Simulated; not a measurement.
# PrCl6Sb2, PBE: a self-consistent calculation at fixed positions

Program: an electronic-structure code (development build), plane waves with its own PAW datasets. The cell is a known structure type with other elements put in, then strained and with its atoms displaced. It was generated, and needn't be a real material.

## Input

Lengths are in Å, energies in eV and positions fractional. Keys for the starting density, mixing and convergence are left out.

```yaml
crystal:
  lattice:
    - [7.407564, -0.002566, 0.006974]
    - [-3.706004, 6.419366, -0.002946]
    - [0.00553, 0.000495, 5.872927]
  atoms:
    - { symbol: Pr, position: [0.02095, 0.992439, 0.98548] }
    - { symbol: Cl, position: [0.181196, 0.829293, 0.261882] }
    - { symbol: Cl, position: [0.177943, 0.386061, 0.253503] }
    - { symbol: Cl, position: [0.630077, 0.819173, 0.274082] }
    - { symbol: Cl, position: [0.831406, 0.221551, 0.739631] }
    - { symbol: Cl, position: [0.351089, 0.204277, 0.771345] }
    - { symbol: Cl, position: [0.814424, 0.636778, 0.737358] }
    - { symbol: Sb, position: [0.327748, 0.649813, 0.720484] }
    - { symbol: Sb, position: [0.653969, 0.327691, 0.24768] }
kpoints:
  mp_grid: { grid: [3, 3, 3], shift: [0.0, 0.0, 0.0] }
magnetization:
  spin_polarized: false
scf:
  occupations: { method: fermi_dirac }
  lower_state_search: "off"
hamiltonian:
  pseudopotentials: { kind: paw }
  xc: pbe
basis:
  ecutwfc: 420
```

## Result

- Free energy: -26386.1546 eV per cell, -2931.7950 eV per atom (its zero depends on the PAW datasets)
- Energy extrapolated to zero smearing: -26385.7660 eV per cell
- Valence electrons: 85
- k-points at the start of the run: 14
- Spin: not polarised

Electrons near each atom are the smooth valence density's integral over a sphere (radii in Å: Pr 1.40, Cl 1.28, Sb 1.40). The spheres may overlap, only waves up to 11 Å⁻¹ are summed, and the values aren't ionic charges.

| Atom | Electrons |
|---|---|
| Pr 1 | 10.35 |
| Cl 2 | 6.17 |
| Cl 3 | 6.10 |
| Cl 4 | 6.10 |
| Cl 5 | 6.09 |
| Cl 6 | 6.21 |
| Cl 7 | 6.15 |
| Sb 8 | 12.57 |
| Sb 9 | 12.58 |

Long-wave Fourier components of the smooth valence density, as its integral over the cell times exp(-iG·r), in electrons:

| h k l | d, Å | Re | Im |
|---|---|---|---|
| 0 1 0 | 6.418 | -3.56 | -0.79 |
| 1 -1 0 | 6.418 | 0.48 | -1.46 |
| 1 0 0 | 6.414 | -0.25 | -2.64 |
| 0 0 1 | 5.873 | 6.19 | 0.62 |
| 1 -1 1 | 4.336 | 0.56 | -2.13 |
| 1 0 1 | 4.335 | 16.7 | 2.04 |
| 0 1 1 | 4.333 | 2.23 | -5.12 |
| 0 1 -1 | 4.332 | 16.1 | -0.82 |
| 1 -1 -1 | 4.329 | 17.8 | -6.63 |
| 1 0 -1 | 4.328 | 0.22 | -3.03 |
| 1 -2 0 | 3.706 | 19.6 | -5.19 |
| 1 1 0 | 3.704 | 18.8 | 0.70 |
| 2 -1 0 | 3.704 | 18.4 | -2.71 |
| 0 2 0 | 3.209 | -13.3 | 2.14 |

This state isn't known to be the ground state.
